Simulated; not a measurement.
# Li, PBE: a self-consistent calculation at fixed positions

Program: an electronic-structure code (development build), plane waves with its own PAW datasets. The system is an isolated atom, molecule or cluster in a periodic box.

## Input

Lengths are in Å, energies in eV and positions fractional. Keys for the starting density, mixing and convergence are left out.

```yaml
crystal:
  lattice:
    - [7.283098, 0.0, 0.0]
    - [0.0, 5.576444, 0.0]
    - [0.0, 0.0, 8.503037]
  atoms:
    - { symbol: Li, position: [0.217075, 0.62223, 0.37844] }
kpoints:
  mp_grid: { grid: [1, 1, 1], shift: [0.0, 0.0, 0.0] }
magnetization:
  spin_polarized: false
scf:
  occupations: { method: fermi_dirac }
  lower_state_search: "off"
hamiltonian:
  pseudopotentials: { kind: paw }
  xc: pbe
basis:
  ecutwfc: 420
```

## Result

- Free energy: -203.3752 eV per cell, -203.3752 eV per atom (its zero depends on the PAW datasets)
- Energy extrapolated to zero smearing: -203.3059 eV per cell
- Valence electrons: 3
- k-points at the start of the run: 1
- Spin: not polarised

Electrons near each atom are the smooth valence density's integral over a sphere (radii in Å: Li 1.40). The spheres may overlap, only waves up to 11 Å⁻¹ are summed, and the values aren't ionic charges.

| Atom | Electrons |
|---|---|
| Li 1 | 2.16 |

Long-wave Fourier components of the smooth valence density, as its integral over the cell times exp(-iG·r), in electrons:

| h k l | d, Å | Re | Im |
|---|---|---|---|
| 0 0 1 | 8.503 | -1.86 | -1.78 |
| 1 0 0 | 7.283 | 0.50 | -2.38 |
| 0 1 0 | 5.576 | -1.54 | 1.48 |
| 1 0 1 | 5.531 | -1.84 | 1.26 |
| 1 0 -1 | 5.531 | 1.18 | 1.89 |
| 0 1 1 | 4.663 | 2.03 | -0.01 |
| 0 1 -1 | 4.663 | 0.08 | -2.03 |
| 1 1 0 | 4.428 | 1.06 | 1.69 |
| 1 -1 0 | 4.428 | -1.65 | 1.12 |
| 0 0 2 | 4.252 | 0.09 | 2.05 |
| 1 1 1 | 3.927 | 0.39 | -1.89 |
| 1 1 -1 | 3.927 | -1.87 | -0.47 |
| 1 -1 1 | 3.927 | 1.90 | 0.32 |
| 1 -1 -1 | 3.927 | 0.40 | -1.89 |

This state isn't known to be the ground state.
